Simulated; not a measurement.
# Mo6Sn2, PBEsol with spin-orbit coupling: a self-consistent calculation at fixed positions

Program: an electronic-structure code (development build), plane waves with its own PAW datasets. The cell is strained, with displaced atoms. It was generated, and needn't be a real material.

## Input

Lengths are in Å, energies in eV and positions fractional. Keys for the starting density, mixing and convergence are left out.

```yaml
crystal:
  lattice:
    - [5.046974, -0.03611, -0.101371]
    - [-0.03611, 5.112302, 0.005003]
    - [-0.101371, 0.005003, 5.066293]
  atoms:
    - { symbol: Mo, position: [0.230056, 0.97926, 0.48807], spin: 2, spin_axis: [-0.02, 0.00099, 0.9998] }
    - { symbol: Mo, position: [0.498322, 0.728878, 0.971122], spin: 2, spin_axis: [-0.02, 0.00099, 0.9998] }
    - { symbol: Mo, position: [0.761998, 0.035342, 0.530528], spin: 2, spin_axis: [-0.02, 0.00099, 0.9998] }
    - { symbol: Mo, position: [0.528223, 0.253536, 0.964376], spin: 2, spin_axis: [-0.02, 0.00099, 0.9998] }
    - { symbol: Mo, position: [0.989459, 0.567439, 0.739569], spin: 2, spin_axis: [-0.02, 0.00099, 0.9998] }
    - { symbol: Mo, position: [0.000184, 0.510965, 0.252548], spin: 2, spin_axis: [-0.02, 0.00099, 0.9998] }
    - { symbol: Sn, position: [0.999922, 0.003946, 0.002499] }
    - { symbol: Sn, position: [0.517771, 0.514441, 0.498973] }
kpoints:
  mp_grid: { grid: [4, 4, 4], shift: [0.0, 0.5, 0.5] }
magnetization:
  noncollinear: true
  spin_orbit: true
scf:
  occupations: { method: fermi_dirac }
hamiltonian:
  pseudopotentials: { kind: paw_fr }
  xc: pbesol
basis:
  ecutwfc: 420
```

## Result

- Free energy: -41293.5514 eV per cell, -5161.6939 eV per atom (its zero depends on the PAW datasets)
- Energy extrapolated to zero smearing: -41293.4660 eV per cell
- Valence electrons: 112
- k-points at the start of the run: 64
- Spin: spinor wavefunctions, with every site's spin moment under 0.01 μB

Electrons near each atom are the smooth valence density's integral over a sphere (radii in Å: Mo 1.40, Sn 1.40). The spheres may overlap, only waves up to 11 Å⁻¹ are summed, and the values aren't ionic charges.

| Atom | Electrons |
|---|---|
| Mo 1 | 12.91 |
| Mo 2 | 12.91 |
| Mo 3 | 12.96 |
| Mo 4 | 12.87 |
| Mo 5 | 13.01 |
| Mo 6 | 12.85 |
| Sn 7 | 12.83 |
| Sn 8 | 12.81 |

Long-wave Fourier components of the smooth valence density, as its integral over the cell times exp(-iG·r), in electrons:

| h k l | d, Å | Re | Im |
|---|---|---|---|
| 0 1 0 | 5.112 | -1.06 | 5.05 |
| 0 0 1 | 5.063 | -1.15 | 5.56 |
| 1 0 0 | 5.044 | 2.49 | 3.91 |
| 1 0 -1 | 3.647 | 1.78 | 4.31 |
| 1 -1 0 | 3.616 | -0.06 | -5.00 |
| 0 1 1 | 3.600 | -2.03 | 0.94 |
| 0 1 -1 | 3.595 | 2.53 | -2.05 |
| 1 1 0 | 3.565 | 9.09 | 1.54 |
| 1 0 1 | 3.504 | -4.88 | -3.20 |
| 1 -1 -1 | 2.985 | 0.11 | 0.52 |
| 1 1 -1 | 2.953 | 3.58 | 0.18 |
| 1 -1 1 | 2.902 | 2.77 | 1.31 |
| 1 1 1 | 2.878 | -5.07 | 2.36 |
| 0 2 0 | 2.556 | 23.9 | -9.84 |

This state isn't known to be the ground state.
